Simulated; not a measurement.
# Te4CdAl2, r2SCAN: a self-consistent calculation at fixed positions

Program: an electronic-structure code (development build), plane waves with its own PAW datasets. The cell is disordered. It was generated, and needn't be a real material.

## Input

Lengths are in Å, energies in eV and positions fractional. Keys for the starting density, mixing and convergence are left out.

```yaml
crystal:
  lattice:
    - [6.040518, 0.226799, -0.471041]
    - [-0.602009, 5.672576, 0.965011]
    - [0.53778, 0.476026, 6.790189]
  atoms:
    - { symbol: Te, position: [0.894542, 0.846958, 0.208554] }
    - { symbol: Te, position: [0.488517, 0.630912, 0.589075] }
    - { symbol: Te, position: [0.022189, 0.553448, 0.860207] }
    - { symbol: Te, position: [0.672893, 0.315708, 0.265746] }
    - { symbol: Cd, position: [0.691117, 0.101813, 0.763083] }
    - { symbol: Al, position: [0.174854, 0.275246, 0.321128] }
    - { symbol: Al, position: [0.385766, 0.772089, 0.120515] }
kpoints:
  mp_grid: { grid: [3, 3, 3], shift: [0.0, 0.5, 0.5] }
magnetization:
  spin_polarized: false
scf:
  occupations: { method: cold, width: 0.0592 }
  lower_state_search: "off"
hamiltonian:
  pseudopotentials: { kind: paw }
  xc: r2scan
basis:
  ecutwfc: 500
```

## Result

- Free energy: -37325.6165 eV per cell, -5332.2309 eV per atom (its zero depends on the PAW datasets)
- Energy extrapolated to zero smearing: -37325.6161 eV per cell
- Valence electrons: 90
- k-points at the start of the run: 14
- Spin: not polarised

Electrons near each atom are the smooth valence density's integral over a sphere (radii in Å: Te 1.40, Cd 1.40, Al 1.40). The spheres may overlap, only waves up to 11 Å⁻¹ are summed, and the values aren't ionic charges.

| Atom | Electrons |
|---|---|
| Te 1 | 13.98 |
| Te 2 | 13.91 |
| Te 3 | 13.92 |
| Te 4 | 14.00 |
| Cd 5 | 18.49 |
| Al 6 | 1.61 |
| Al 7 | 1.61 |

Long-wave Fourier components of the smooth valence density, as the integral over the cell of the density times exp(-iG·r), in electrons:

| h k l | d, Å | Re | Im |
|---|---|---|---|
| 0 0 1 | 6.650 | 1.40 | 5.54 |
| 1 0 0 | 6.042 | -2.67 | 31.3 |
| 0 1 0 | 5.616 | -5.48 | 2.53 |
| 0 1 1 | 4.870 | 3.44 | -2.81 |
| 1 0 1 | 4.523 | 22.8 | -4.93 |
| 1 0 -1 | 4.423 | 16.6 | 8.17 |
| 1 -1 0 | 4.295 | -13.9 | 4.22 |
| 1 1 0 | 3.953 | 12.7 | 23.6 |
| 1 -1 -1 | 3.899 | 10.7 | 13.6 |
| 0 1 -1 | 3.878 | 2.66 | 0.69 |
| 1 1 1 | 3.693 | -17.0 | 3.86 |
| 1 -1 1 | 3.374 | -30.8 | -26.9 |
| 0 0 2 | 3.325 | -30.6 | 0.09 |
| 0 1 2 | 3.197 | -1.75 | 8.02 |

This state isn't known to be the ground state.
